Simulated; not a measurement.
# TbRu3B2, PBE: a self-consistent calculation at fixed positions

Program: an electronic-structure code (development build), plane waves with its own PAW datasets. The cell is strained, with displaced atoms. It was generated, and needn't be a real material.

## Input

Lengths are in Å, energies in eV and positions fractional. Keys for the starting density, mixing and convergence are left out.

```yaml
crystal:
  lattice:
    - [5.521722, -0.112528, -0.026876]
    - [-2.858313, 4.800256, 0.047319]
    - [-0.014722, 0.02143, 3.011131]
  atoms:
    - { symbol: Tb, position: [0.969758, 0.959047, 0.030422] }
    - { symbol: Ru, position: [0.463629, 0.965025, 0.455703] }
    - { symbol: Ru, position: [0.556877, 0.570953, 0.534475] }
    - { symbol: Ru, position: [0.989119, 0.495178, 0.511765] }
    - { symbol: B, position: [0.326027, 0.623767, 0.014969] }
    - { symbol: B, position: [0.689356, 0.315612, 0.978448] }
kpoints:
  mp_grid: { grid: [4, 4, 6], shift: [0.0, 0.5, 0.0] }
magnetization:
  spin_polarized: false
scf:
  occupations: { method: fermi_dirac }
  lower_state_search: "off"
hamiltonian:
  pseudopotentials: { kind: paw }
  xc: pbe
basis:
  ecutwfc: 420
```

## Result

- Free energy: -27887.7973 eV per cell, -4647.9662 eV per atom (its zero depends on the PAW datasets)
- Energy extrapolated to zero smearing: -27887.4177 eV per cell
- Valence electrons: 73
- k-points at the start of the run: 48
- Spin: not polarised

Electrons near each atom are the smooth valence density's integral over a sphere (radii in Å: Tb 1.40, Ru 1.40, B 1.15). The spheres may overlap, only waves up to 11 Å⁻¹ are summed, and the values aren't ionic charges.

| Atom | Electrons |
|---|---|
| Tb 1 | 17.16 |
| Ru 2 | 15.51 |
| Ru 3 | 15.66 |
| Ru 4 | 15.70 |
| B 5 | 3.28 |
| B 6 | 3.12 |

Long-wave Fourier components of the smooth valence density, as its integral over the cell times exp(-iG·r), in electrons:

| h k l | d, Å | Re | Im |
|---|---|---|---|
| 1 -1 0 | 4.856 | -0.02 | 0.07 |
| 0 1 0 | 4.741 | 0.29 | 11.4 |
| 1 0 0 | 4.687 | 1.29 | 5.44 |
| 0 0 1 | 3.011 | -14.2 | -2.02 |
| 1 -2 0 | 2.792 | 4.93 | -7.22 |
| 2 -1 0 | 2.759 | 4.13 | 4.10 |
| 1 1 0 | 2.696 | 1.30 | -5.93 |
| 1 -1 -1 | 2.577 | 17.2 | -2.18 |
| 0 1 1 | 2.558 | 16.6 | -8.90 |
| 1 -1 1 | 2.542 | 16.8 | 0.66 |
| 1 0 -1 | 2.534 | 16.8 | 1.05 |
| 1 0 1 | 2.532 | 14.7 | -0.43 |
| 0 1 -1 | 2.526 | 15.5 | 3.60 |
| 2 -2 0 | 2.428 | 31.6 | 1.22 |

This state isn't known to be the ground state.
